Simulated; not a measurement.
# As4Nb5Pd4, r2SCAN: a self-consistent calculation at fixed positions

Program: an electronic-structure code (development build), plane waves with its own PAW datasets. The cell is strained, with displaced atoms. It was generated, and needn't be a real material.

## Input

Lengths are in Å, energies in eV and positions fractional. Keys for the starting density, mixing and convergence are left out.

```yaml
crystal:
  lattice:
    - [0.003659, -0.014455, 3.79015]
    - [5.231321, -5.255379, 1.920058]
    - [5.223743, 5.251459, -1.909965]
  atoms:
    - { symbol: As, position: [0.279513, 0.815357, 0.29931] }
    - { symbol: As, position: [0.09813, 0.695656, 0.837482] }
    - { symbol: As, position: [0.796859, 0.16863, 0.699499] }
    - { symbol: As, position: [0.871782, 0.292896, 0.190614] }
    - { symbol: Nb, position: [0.337543, 0.963524, 0.704826] }
    - { symbol: Nb, position: [0.312712, 0.333983, 0.951653] }
    - { symbol: Nb, position: [0.544933, 0.077156, 0.334459] }
    - { symbol: Nb, position: [0.704163, 0.706706, 0.087128] }
    - { symbol: Pd, position: [0.103131, 0.283966, 0.514006] }
    - { symbol: Pd, position: [0.443946, 0.48294, 0.290429] }
    - { symbol: Pd, position: [0.904255, 0.703793, 0.488362] }
    - { symbol: Pd, position: [0.580168, 0.516656, 0.667517] }
    - { symbol: Nb, position: [0.028837, 0.014995, 0.044299] }
kpoints:
  mp_grid: { grid: [5, 3, 3], shift: [0.5, 0.5, 0.0] }
magnetization:
  spin_polarized: false
scf:
  occupations: { method: fermi_dirac }
  lower_state_search: "off"
hamiltonian:
  pseudopotentials: { kind: paw }
  xc: r2scan
basis:
  ecutwfc: 500
```

## Result

- Free energy: -70222.6889 eV per cell, -5401.7453 eV per atom (its zero depends on the PAW datasets)
- Energy extrapolated to zero smearing: -70222.5840 eV per cell
- Valence electrons: 197
- k-points at the start of the run: 23
- Spin: not polarised

Electrons near each atom are the smooth valence density's integral over a sphere (radii in Å: As 1.40, Nb 1.40, Pd 1.40). The spheres may overlap, only waves up to 11 Å⁻¹ are summed, and the values aren't ionic charges.

| Atom | Electrons |
|---|---|
| As 1 | 14.89 |
| As 2 | 14.43 |
| As 3 | 14.83 |
| As 4 | 15.19 |
| Nb 5 | 11.47 |
| Nb 6 | 11.29 |
| Nb 7 | 11.51 |
| Nb 8 | 11.39 |
| Pd 9 | 17.74 |
| Pd 10 | 17.82 |
| Pd 11 | 17.55 |
| Pd 12 | 17.46 |
| Nb 13 | 11.70 |

Long-wave Fourier components of the smooth valence density, as its integral over the cell times exp(-iG·r), in electrons:

| h k l | d, Å | Re | Im |
|---|---|---|---|
| 0 1 0 | 7.409 | -13.4 | -2.73 |
| 0 0 1 | 7.403 | -19.0 | -7.13 |
| 0 1 -1 | 5.246 | 6.80 | 1.44 |
| 0 1 1 | 5.228 | 7.95 | 3.38 |
| 0 2 0 | 3.704 | -20.0 | -6.33 |
| 0 0 2 | 3.702 | -17.2 | -7.54 |
| 1 1 -1 | 3.573 | 15.3 | 6.25 |
| 1 1 0 | 3.565 | 18.9 | -6.95 |
| 1 0 -1 | 3.561 | 4.43 | -11.5 |
| 1 0 0 | 3.556 | 6.02 | -3.21 |
| 0 2 -1 | 3.317 | -15.1 | 0.31 |
| 0 1 -2 | 3.316 | 15.7 | 0.28 |
| 0 2 1 | 3.308 | 21.2 | 9.74 |
| 0 1 2 | 3.307 | -15.6 | 0.77 |

This state isn't known to be the ground state.
